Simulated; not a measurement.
# S8Pd2Re2Na2, a composed functional +U: a self-consistent calculation at fixed positions

Program: an electronic-structure code (development build), plane waves with its own PAW datasets. The cell is a known structure type with other elements put in, at an estimated volume. It was generated, and needn't be a real material.

## Input

Lengths are in Å, energies in eV and positions fractional. Keys for the starting density, mixing and convergence are left out.

```yaml
crystal:
  lattice:
    - [0.0, 7.16971394, 0.0]
    - [7.16971394, 0.0, 0.0]
    - [3.58485746, 3.58485746, -6.00017366]
  atoms:
    - { symbol: S, position: [0.29176, 0.491, 0.71724], spin: 0.0 }
    - { symbol: S, position: [0.491, 0.991, 0.71724], spin: 0.0 }
    - { symbol: S, position: [0.991, 0.79176, 0.71724], spin: 0.0 }
    - { symbol: S, position: [0.79176, 0.29176, 0.71724], spin: 0.0 }
    - { symbol: S, position: [0.20824, 0.70824, 0.28276], spin: 0.0 }
    - { symbol: S, position: [0.009, 0.20824, 0.28276], spin: 0.0 }
    - { symbol: S, position: [0.509, 0.009, 0.28276], spin: 0.0 }
    - { symbol: S, position: [0.70824, 0.509, 0.28276], spin: 0.0 }
    - { symbol: Pd, position: [0.0, 0.5, 0.0], spin: 1.0 }
    - { symbol: Pd, position: [0.5, 0.0, 0.0], spin: 1.0 }
    - { symbol: Re, position: [0.25, 0.75, 0.5], spin: 2.0 }
    - { symbol: Re, position: [0.75, 0.25, 0.5], spin: 2.0 }
    - { symbol: Na, position: [0.25, 0.25, 0.5], spin: 0.0 }
    - { symbol: Na, position: [0.75, 0.75, 0.5], spin: 0.0 }
kpoints:
  mp_grid: { grid: [3, 3, 3], shift: [0.0, 0.0, 0.0] }
magnetization:
  spin_polarized: true
scf:
  occupations: { method: fermi_dirac }
  lower_state_search: "off"
hamiltonian:
  pseudopotentials: { kind: paw }
  xc:
    exchange: { pbe: { weight: 1.0, kappa: 1.152, mu: 0.2308 } }
    correlation: { pbesol: 1.0 }
  hubbard: { projectors: atomic, sites: [{ species: Re, l: d, u_eff: 1.6 }] }
basis:
  ecutwfc: 420
```

## Result

- Free energy: -46058.8591 eV per cell, -3289.9185 eV per atom (its zero depends on the PAW datasets)
- Energy extrapolated to zero smearing: -46058.7116 eV per cell
- Valence electrons: 132
- k-points at the start of the run: 6
- Spin: collinear, with every site's spin moment under 0.01 μB

Electrons near each atom are the smooth valence density's integral over a sphere (radii in Å: S 1.32, Pd 1.40, Re 1.40, Na 1.40). The spheres may overlap, only waves up to 11 Å⁻¹ are summed, and the values aren't ionic charges.

| Atom | Electrons |
|---|---|
| S 1 | 5.88 |
| S 2 | 5.88 |
| S 3 | 5.88 |
| S 4 | 5.88 |
| S 5 | 5.88 |
| S 6 | 5.88 |
| S 7 | 5.88 |
| S 8 | 5.88 |
| Pd 9 | 17.70 |
| Pd 10 | 17.70 |
| Re 11 | 15.30 |
| Re 12 | 15.30 |
| Na 13 | 8.21 |
| Na 14 | 8.21 |

Long-wave Fourier components of the smooth valence density, as its integral over the cell times exp(-iG·r), in electrons:

| h k l | d, Å | Re | Im |
|---|---|---|---|
| 0 0 1 | 6.000 | -17.5 | 0.00 |
| 1 -1 0 | 5.070 | -51.1 | 0.00 |
| 1 1 1 | 5.070 | -51.1 | 0.00 |
| 1 1 0 | 3.873 | -19.2 | 0.00 |
| 1 1 2 | 3.873 | -19.2 | 0.00 |
| 1 -1 1 | 3.873 | -19.2 | 0.00 |
| 1 -1 -1 | 3.873 | -19.2 | 0.00 |
| 0 2 1 | 3.585 | 51.3 | 0.00 |
| 2 0 1 | 3.585 | 51.3 | 0.00 |
| 1 2 1 | 3.098 | 10.6 | 0.00 |
| 1 2 2 | 3.098 | 10.6 | 0.00 |
| 1 -2 0 | 3.098 | -10.6 | 0.00 |
| 1 -2 -1 | 3.098 | -10.6 | 0.00 |
| 2 1 1 | 3.098 | -10.6 | 0.00 |

This state isn't known to be the ground state.
